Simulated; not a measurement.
# GdPd3B, PBE: a self-consistent calculation at fixed positions

Program: an electronic-structure code (development build), plane waves with its own PAW datasets. The cell is a known structure type with other elements put in, then strained and with its atoms displaced. It was generated, and needn't be a real material.

## Input

Lengths are in Å, energies in eV and positions fractional. Keys for the starting density, mixing and convergence are left out.

```yaml
crystal:
  lattice:
    - [4.073433, -0.000446, 0.001172]
    - [-0.000446, 4.066011, 0.001213]
    - [0.001172, 0.001213, 4.065747]
  atoms:
    - { symbol: Gd, position: [0.011779, 0.02738, 0.030439] }
    - { symbol: Pd, position: [0.977748, 0.501806, 0.51055] }
    - { symbol: Pd, position: [0.468938, 0.988274, 0.510438] }
    - { symbol: Pd, position: [0.528872, 0.522204, 0.987986] }
    - { symbol: B, position: [0.516686, 0.451851, 0.492651] }
kpoints:
  mp_grid: { grid: [5, 5, 5], shift: [0.5, 0.0, 0.0] }
magnetization:
  spin_polarized: false
scf:
  occupations: { method: fermi_dirac }
  lower_state_search: "off"
hamiltonian:
  pseudopotentials: { kind: paw }
  xc: pbe
basis:
  ecutwfc: 420
```

## Result

- Free energy: -30400.6378 eV per cell, -6080.1276 eV per atom (its zero depends on the PAW datasets)
- Energy extrapolated to zero smearing: -30400.1950 eV per cell
- Valence electrons: 75
- k-points at the start of the run: 63
- Spin: not polarised

Electrons near each atom are the smooth valence density's integral over a sphere (radii in Å: Gd 1.40, Pd 1.40, B 1.15). The spheres may overlap, only waves up to 11 Å⁻¹ are summed, and the values aren't ionic charges.

| Atom | Electrons |
|---|---|
| Gd 1 | 16.16 |
| Pd 2 | 17.87 |
| Pd 3 | 17.87 |
| Pd 4 | 17.82 |
| B 5 | 3.79 |

Long-wave Fourier components of the smooth valence density, as its integral over the cell times exp(-iG·r), in electrons:

| h k l | d, Å | Re | Im |
|---|---|---|---|
| 1 0 0 | 4.073 | -2.60 | 1.02 |
| 0 1 0 | 4.066 | -2.94 | 0.29 |
| 0 0 1 | 4.066 | -3.14 | 0.32 |
| 1 0 1 | 2.878 | -0.16 | -0.95 |
| 1 -1 0 | 2.878 | 0.25 | -3.12 |
| 1 1 0 | 2.877 | -0.21 | -10.2 |
| 1 0 -1 | 2.877 | 0.35 | 4.43 |
| 0 1 1 | 2.876 | -0.57 | -3.38 |
| 0 1 -1 | 2.874 | 0.49 | 2.02 |
| 1 1 1 | 2.350 | 33.6 | -3.48 |
| 1 -1 -1 | 2.349 | 34.1 | 5.38 |
| 1 -1 1 | 2.349 | 34.8 | 1.20 |
| 1 1 -1 | 2.348 | 33.4 | 0.66 |
| 2 0 0 | 2.037 | 28.6 | 1.17 |

This state isn't known to be the ground state.
